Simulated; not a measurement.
# NiBa7F16, LDA +U: a self-consistent calculation at fixed positions

Program: an electronic-structure code (development build), plane waves with its own PAW datasets. The cell is a crystal's, with a point defect. It was generated, and needn't be a real material.

## Input

Lengths are in Å, energies in eV and positions fractional. Keys for the starting density, mixing and convergence are left out.

```yaml
crystal:
  lattice:
    - [0.0, 6.28494319, 6.28494319]
    - [6.28494319, 0.0, 6.28494319]
    - [6.28494319, 6.28494319, 0.0]
  atoms:
    - { symbol: Ni, position: [0.0, 0.0, 0.0] }
    - { symbol: Ba, position: [0.0, 0.0, 0.5] }
    - { symbol: Ba, position: [0.0, 0.5, 0.0] }
    - { symbol: Ba, position: [0.0, 0.5, 0.5] }
    - { symbol: Ba, position: [0.5, 0.0, 0.0] }
    - { symbol: Ba, position: [0.5, 0.0, 0.5] }
    - { symbol: Ba, position: [0.5, 0.5, 0.0] }
    - { symbol: Ba, position: [0.5, 0.5, 0.5] }
    - { symbol: F, position: [0.124172113, 0.124172113, 0.124172113] }
    - { symbol: F, position: [0.124172113, 0.124172113, 0.62748366] }
    - { symbol: F, position: [0.124172113, 0.62748366, 0.124172113] }
    - { symbol: F, position: [0.125, 0.625, 0.625] }
    - { symbol: F, position: [0.62748366, 0.124172113, 0.124172113] }
    - { symbol: F, position: [0.625, 0.125, 0.625] }
    - { symbol: F, position: [0.625, 0.625, 0.125] }
    - { symbol: F, position: [0.625, 0.625, 0.625] }
    - { symbol: F, position: [0.375, 0.375, 0.375] }
    - { symbol: F, position: [0.375, 0.375, 0.875] }
    - { symbol: F, position: [0.375, 0.875, 0.375] }
    - { symbol: F, position: [0.37251634, 0.875827887, 0.875827887] }
    - { symbol: F, position: [0.875, 0.375, 0.375] }
    - { symbol: F, position: [0.875827887, 0.37251634, 0.875827887] }
    - { symbol: F, position: [0.875827887, 0.875827887, 0.37251634] }
    - { symbol: F, position: [0.875827887, 0.875827887, 0.875827887] }
kpoints:
  mp_grid: { grid: [3, 3, 3], shift: [0.0, 0.0, 0.0] }
magnetization:
  spin_polarized: true
  initial_magnetization: 2.0
scf:
  occupations: { method: fermi_dirac, width: 0.0603 }
hamiltonian:
  pseudopotentials: { kind: paw }
  xc: lda
  hubbard:
    projectors: all-electron-ortho-atomic
    sites: [{ species: Ni, l: d, u_eff: 3.53 }]
basis:
  ecutwfc: 420
```

## Result

- Free energy: -58966.7865 eV per cell, -2456.9494 eV per atom (its zero depends on the PAW datasets)
- Energy extrapolated to zero smearing: -58966.7863 eV per cell
- Valence electrons: 200
- k-points at the start of the run: 14 (the crystal's symmetry wasn't imposed)
- Spin: collinear
- Total spin moment of the cell: about 2.0 μB

Electrons near each atom are the smooth valence density's integral over a sphere (radii in Å: Ni 1.38, Ba 1.40, F 0.96). The spheres may overlap, only waves up to 11 Å⁻¹ are summed, and the values aren't ionic charges. The spin moments are the program's own, from other spheres that don't overlap.

| Atom | Electrons | Spin moment, μB |
|---|---|---|
| Ni 1 | 16.24 | 1.78 |
| Ba 2 | 7.33 | 0.00 |
| Ba 3 | 7.33 | 0.00 |
| Ba 4 | 7.33 | 0.00 |
| Ba 5 | 7.33 | 0.00 |
| Ba 6 | 7.33 | 0.00 |
| Ba 7 | 7.33 | 0.00 |
| Ba 8 | 7.32 | 0.00 |
| F 9 | 6.62 | 0.03 |
| F 10 | 6.62 | 0.03 |
| F 11 | 6.63 | 0.00 |
| F 12 | 6.66 | 0.00 |
| F 13 | 6.62 | 0.03 |
| F 14 | 6.66 | 0.00 |
| F 15 | 6.66 | 0.00 |
| F 16 | 6.66 | 0.00 |
| F 17 | 6.66 | 0.00 |
| F 18 | 6.66 | 0.00 |
| F 19 | 6.66 | 0.00 |
| F 20 | 6.62 | 0.03 |
| F 21 | 6.66 | 0.00 |
| F 22 | 6.63 | 0.00 |
| F 23 | 6.62 | 0.03 |
| F 24 | 6.62 | 0.03 |

Eigenvalues of the Hubbard occupation matrices (spin up; spin down):

- Ni 1 3d: 1.00 1.00 1.00 1.00 1.00; 0.11 0.11 1.00 1.00 1.00

Long-wave Fourier components of the smooth valence density, as its integral over the cell times exp(-iG·r), in electrons:

| h k l | d, Å | Re | Im |
|---|---|---|---|
| 0 0 1 | 7.257 | 9.03 | 0.00 |
| 0 1 0 | 7.257 | 8.99 | 0.00 |
| 1 0 0 | 7.257 | 9.03 | 0.00 |
| 1 1 1 | 7.257 | 9.03 | 0.00 |
| 0 1 1 | 6.285 | 9.51 | 0.00 |
| 1 0 1 | 6.285 | 9.51 | 0.00 |
| 1 1 0 | 6.285 | 9.51 | 0.00 |
| 0 1 -1 | 4.444 | 9.30 | 0.00 |
| 1 0 -1 | 4.444 | 9.35 | 0.00 |
| 1 1 2 | 4.444 | 9.35 | 0.00 |
| 1 2 1 | 4.444 | 9.30 | 0.00 |
| 1 -1 0 | 4.444 | 9.30 | 0.00 |
| 2 1 1 | 4.444 | 9.35 | 0.00 |
| 0 1 2 | 3.790 | 9.74 | 0.00 |

This state isn't known to be the ground state.
